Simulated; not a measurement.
# In4Au2Eu, a composed functional: a self-consistent calculation at fixed positions

Program: an electronic-structure code (development build), plane waves with its own PAW datasets. The cell is a crystal's, with a point defect. It was generated, and needn't be a real material.

## Input

Lengths are in Å, energies in eV and positions fractional. Keys for the starting density, mixing and convergence are left out.

```yaml
crystal:
  lattice:
    - [4.54038, 0.128102, 0.003125]
    - [2.118922, -5.531184, -0.04395]
    - [-0.00503, -0.062041, -7.412952]
  atoms:
    - { symbol: In, position: [0.359115, 0.290644, 0.950272] }
    - { symbol: In, position: [0.626558, 0.707652, 0.457732] }
    - { symbol: In, position: [0.647706, 0.713842, 0.057511] }
    - { symbol: In, position: [0.36764, 0.277734, 0.548004] }
    - { symbol: Au, position: [0.779833, 0.432452, 0.755576] }
    - { symbol: Au, position: [0.187155, 0.559019, 0.261726] }
    - { symbol: Eu, position: [0.910479, 0.160102, 0.236414] }
kpoints:
  mp_grid: { grid: [4, 3, 3], shift: [0.0, 0.0, 0.5] }
magnetization:
  spin_polarized: false
scf:
  occupations: { method: fermi_dirac, width: 0.0586 }
  lower_state_search: "off"
hamiltonian:
  pseudopotentials: { kind: paw }
  xc: { exchange: b88, correlation: lda }
basis:
  ecutwfc: 420
```

## Result

- Free energy: -58121.9857 eV per cell, -8303.1408 eV per atom (its zero depends on the PAW datasets)
- Energy extrapolated to zero smearing: -58121.9212 eV per cell
- Valence electrons: 107
- k-points at the start of the run: 19
- Spin: not polarised

Electrons near each atom are the smooth valence density's integral over a sphere (radii in Å: In 1.40, Au 1.40, Eu 1.40). The spheres may overlap, only waves up to 11 Å⁻¹ are summed, and the values aren't ionic charges.

| Atom | Electrons |
|---|---|
| In 1 | 11.58 |
| In 2 | 11.54 |
| In 3 | 11.53 |
| In 4 | 11.57 |
| Au 5 | 17.96 |
| Au 6 | 18.07 |
| Eu 7 | 14.80 |

Long-wave Fourier components of the smooth valence density, as the integral over the cell of the density times exp(-iG·r), in electrons:

| h k l | d, Å | Re | Im |
|---|---|---|---|
| 0 0 1 | 7.412 | 0.24 | -15.1 |
| 0 1 0 | 5.588 | -32.7 | -12.7 |
| 0 1 1 | 4.498 | 13.6 | -7.81 |
| 0 1 -1 | 4.427 | -11.9 | 4.64 |
| 1 0 0 | 4.286 | -6.36 | 7.49 |
| 1 1 0 | 4.124 | -8.37 | -5.04 |
| 1 0 -1 | 3.721 | 13.8 | 14.5 |
| 0 0 2 | 3.706 | -9.72 | -0.21 |
| 1 0 1 | 3.699 | -9.97 | -10.0 |
| 1 1 1 | 3.612 | 13.5 | -7.20 |
| 1 1 -1 | 3.595 | -13.1 | 5.74 |
| 0 1 2 | 3.112 | 10.7 | 5.03 |
| 0 1 -2 | 3.065 | 11.5 | 12.1 |
| 1 -1 0 | 2.960 | 11.7 | 7.89 |

This state isn't known to be the ground state. Spin polarisation was switched off, and a magnetic state may lie much lower.
